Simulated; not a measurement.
# Sb8, r2SCAN: a self-consistent calculation at fixed positions

Program: an electronic-structure code (development build), plane waves with its own PAW datasets. The cell is strained, with displaced atoms. It was generated, and needn't be a real material.

## Input

Lengths are in Å, energies in eV and positions fractional. Keys for the starting density, mixing and convergence are left out.

```yaml
crystal:
  lattice:
    - [6.282018, -0.034054, -0.038662]
    - [-0.034054, 6.291859, 0.051583]
    - [-0.038662, 0.051583, 6.301911]
  atoms:
    - { symbol: Sb, position: [0.970918, 0.982729, 0.015437] }
    - { symbol: Sb, position: [0.992719, 0.54908, 0.015528] }
    - { symbol: Sb, position: [0.490359, 0.985428, 0.001241] }
    - { symbol: Sb, position: [0.487318, 0.001997, 0.502834] }
    - { symbol: Sb, position: [0.509006, 0.494267, 0.994057] }
    - { symbol: Sb, position: [0.491522, 0.527687, 0.509761] }
    - { symbol: Sb, position: [0.042709, 0.996494, 0.498277] }
    - { symbol: Sb, position: [0.977415, 0.466996, 0.536016] }
kpoints:
  mp_grid: { grid: [3, 3, 3], shift: [0.0, 0.5, 0.0] }
magnetization:
  spin_polarized: false
scf:
  occupations: { method: cold, width: 0.0259 }
  lower_state_search: "off"
hamiltonian:
  pseudopotentials: { kind: paw }
  xc: r2scan
basis:
  ecutwfc: 500
```

## Result

- Free energy: -51992.2535 eV per cell, -6499.0317 eV per atom (its zero depends on the PAW datasets)
- Energy extrapolated to zero smearing: -51992.2534 eV per cell
- Valence electrons: 120
- k-points at the start of the run: 14
- Spin: not polarised

Electrons near each atom are the smooth valence density's integral over a sphere (radii in Å: Sb 1.40). The spheres may overlap, only waves up to 11 Å⁻¹ are summed, and the values aren't ionic charges.

| Atom | Electrons |
|---|---|
| Sb 1 | 13.05 |
| Sb 2 | 13.04 |
| Sb 3 | 12.98 |
| Sb 4 | 13.03 |
| Sb 5 | 12.98 |
| Sb 6 | 12.98 |
| Sb 7 | 13.03 |
| Sb 8 | 12.97 |

Long-wave Fourier components of the smooth valence density, as its integral over the cell times exp(-iG·r), in electrons:

| h k l | d, Å | Re | Im |
|---|---|---|---|
| 0 0 1 | 6.301 | 0.23 | 1.65 |
| 0 1 0 | 6.291 | 0.93 | 5.72 |
| 1 0 0 | 6.281 | -0.72 | -0.43 |
| 0 1 1 | 4.489 | 0.59 | 1.85 |
| 1 0 -1 | 4.476 | 0.59 | 6.54 |
| 1 -1 0 | 4.469 | -0.05 | -4.81 |
| 1 0 1 | 4.422 | 0.35 | 4.47 |
| 1 1 0 | 4.421 | 0.31 | -4.50 |
| 0 1 -1 | 4.416 | -1.16 | 9.10 |
| 1 -1 -1 | 3.680 | 1.48 | -0.91 |
| 1 1 1 | 3.624 | 0.92 | 10.2 |
| 1 1 -1 | 3.614 | -1.83 | 12.8 |
| 1 -1 1 | 3.611 | 0.41 | -3.99 |
| 0 0 2 | 3.151 | 72.2 | -8.29 |

This state isn't known to be the ground state.
